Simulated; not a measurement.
# EuS2RbGa2H2Ge2Ca2, r2SCAN: a self-consistent calculation at fixed positions

Program: an electronic-structure code (development build), plane waves with its own PAW datasets. The cell is a stack of two films. It was generated, and needn't be a real material.

## Input

Lengths are in Å, energies in eV and positions fractional. Keys for the starting density, mixing and convergence are left out.

```yaml
crystal:
  lattice:
    - [4.087835, -0.068061, -0.007998]
    - [2.102858, -3.579212, -0.004306]
    - [-0.033931, 0.001507, 17.424121]
  atoms:
    - { symbol: Eu, position: [0.720527, 0.559176, 0.283357] }
    - { symbol: S, position: [0.35443, 0.22516, 0.368376] }
    - { symbol: S, position: [0.060216, 0.874853, 0.191633] }
    - { symbol: Rb, position: [0.395938, 0.228542, 0.07178] }
    - { symbol: Ga, position: [0.467261, 0.763153, 0.667692] }
    - { symbol: Ga, position: [0.456121, 0.747495, 0.935457] }
    - { symbol: H, position: [0.454434, 0.770806, 0.496748] }
    - { symbol: H, position: [0.442526, 0.779052, 0.766354] }
    - { symbol: Ge, position: [0.144223, 0.406537, 0.625703] }
    - { symbol: Ge, position: [0.134866, 0.427488, 0.903375] }
    - { symbol: Ca, position: [0.797332, 0.0679, 0.5201] }
    - { symbol: Ca, position: [0.834115, 0.051139, 0.776035] }
kpoints:
  mp_grid: { grid: [5, 5, 1], shift: [0.5, 0.5, 0.0] }
magnetization:
  spin_polarized: false
scf:
  occupations: { method: fermi_dirac }
  lower_state_search: standard
hamiltonian:
  pseudopotentials: { kind: paw }
  xc: r2scan
basis:
  ecutwfc: 500
```

## Result

- Free energy: -33734.2663 eV per cell, -2811.1889 eV per atom (its zero depends on the PAW datasets)
- Energy extrapolated to zero smearing: -33734.2375 eV per cell
- Valence electrons: 114
- k-points at the start of the run: 13
- Spin: not polarised

Electrons near each atom are the smooth valence density's integral over a sphere (radii in Å: Eu 1.40, S 1.32, Rb 1.40, Ga 1.40, H 0.66, Ge 1.40, Ca 1.40). The spheres may overlap, only waves up to 11 Å⁻¹ are summed, and the values aren't ionic charges.

| Atom | Electrons |
|---|---|
| Eu 1 | 14.65 |
| S 2 | 5.37 |
| S 3 | 5.40 |
| Rb 4 | 7.54 |
| Ga 5 | 12.35 |
| Ga 6 | 12.18 |
| H 7 | 0.63 |
| H 8 | 0.69 |
| Ge 9 | 13.16 |
| Ge 10 | 13.13 |
| Ca 11 | 8.37 |
| Ca 12 | 8.45 |

Long-wave Fourier components of the smooth valence density, as its integral over the cell times exp(-iG·r), in electrons:

| h k l | d, Å | Re | Im |
|---|---|---|---|
| 0 0 1 | 17.424 | 0.57 | 15.8 |
| 0 0 2 | 8.712 | -6.87 | 0.27 |
| 0 0 3 | 5.808 | 18.0 | 30.2 |
| 0 0 4 | 4.356 | -9.02 | 8.33 |
| 1 1 0 | 3.592 | -12.2 | -8.73 |
| 0 1 0 | 3.544 | -12.3 | 4.26 |
| 1 1 -1 | 3.521 | 0.71 | 1.26 |
| 1 1 1 | 3.516 | -4.84 | -3.72 |
| 1 0 0 | 3.490 | -6.97 | -6.51 |
| 0 0 5 | 3.485 | -21.0 | -2.65 |
| 0 1 -1 | 3.473 | -1.08 | 1.19 |
| 0 1 1 | 3.473 | -6.26 | 6.34 |
| 1 0 -1 | 3.424 | -17.0 | -11.7 |
| 1 0 1 | 3.420 | 9.38 | -8.96 |

This state isn't known to be the ground state.
